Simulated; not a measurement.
# Ag2O4Al2, a composed functional: a self-consistent calculation at fixed positions

Program: an electronic-structure code (development build), plane waves with its own PAW datasets. The cell matches entry 1509232 of the Crystallography Open Database, at 0.975 times its volume per atom.

## Input

Lengths are in Å, energies in eV and positions fractional. Keys for the starting density, mixing and convergence are left out.

```yaml
crystal:
  lattice:
    - [2.87175643, 0.0, 0.0]
    - [-1.43587821, 2.48701445, 0.0]
    - [0.0, 0.0, 12.11670987]
  atoms:
    - { symbol: Ag, position: [0.3333, 0.6667, 0.25] }
    - { symbol: Ag, position: [0.6666, 0.3333, 0.75] }
    - { symbol: O, position: [0.3333, 0.6667, 0.0781] }
    - { symbol: O, position: [0.6666, 0.3333, 0.5781] }
    - { symbol: O, position: [0.3333, 0.6667, 0.4219] }
    - { symbol: O, position: [0.6667, 0.3334, 0.9219] }
    - { symbol: Al, position: [0.0, 0.0, 0.0] }
    - { symbol: Al, position: [0.0, 0.0, 0.5] }
kpoints:
  mp_grid: { grid: [7, 7, 2], shift: [0.0, 0.0, 0.0] }
magnetization:
  spin_polarized: false
scf:
  occupations: { method: fermi_dirac, width: 0.0926 }
  lower_state_search: "off"
hamiltonian:
  pseudopotentials: { kind: paw }
  xc: { exchange: { b88: 0.27, pbe: 0.73 }, correlation: lda }
basis:
  ecutwfc: 420
```

## Result

- Free energy: -18708.4405 eV per cell, -2338.5551 eV per atom (its zero depends on the PAW datasets)
- Energy extrapolated to zero smearing: -18708.4405 eV per cell
- Valence electrons: 68
- k-points at the start of the run: 50
- Spin: not polarised

Electrons near each atom are the smooth valence density's integral over a sphere (radii in Å: Ag 1.40, O 0.95, Al 1.40). The spheres may overlap, only waves up to 11 Å⁻¹ are summed, and the values aren't ionic charges.

| Atom | Electrons |
|---|---|
| Ag 1 | 18.24 |
| Ag 2 | 18.24 |
| O 3 | 5.89 |
| O 4 | 5.89 |
| O 5 | 5.89 |
| O 6 | 5.89 |
| Al 7 | 3.86 |
| Al 8 | 3.86 |

Long-wave Fourier components of the smooth valence density, as the integral over the cell of the density times exp(-iG·r), in electrons:

| h k l | d, Å | Re | Im |
|---|---|---|---|
| 0 0 2 | 6.058 | -17.5 | 0.00 |
| 0 0 4 | 3.029 | 19.7 | 0.00 |
| 0 1 0 | 2.487 | -18.4 | 0.00 |
| 1 0 0 | 2.487 | -18.4 | 0.00 |
| 1 -1 0 | 2.487 | -18.4 | -0.01 |
| 0 1 1 | 2.436 | 24.6 | 0.00 |
| 0 1 -1 | 2.436 | -24.6 | 0.00 |
| 1 0 1 | 2.436 | -24.6 | -0.01 |
| 1 0 -1 | 2.436 | 24.6 | 0.01 |
| 1 -1 1 | 2.436 | 24.6 | 0.01 |
| 1 -1 -1 | 2.436 | -24.6 | -0.01 |
| 0 1 2 | 2.301 | 5.96 | 0.00 |
| 0 1 -2 | 2.301 | 5.97 | 0.00 |
| 1 0 2 | 2.301 | 5.97 | 0.00 |

This state isn't known to be the ground state.
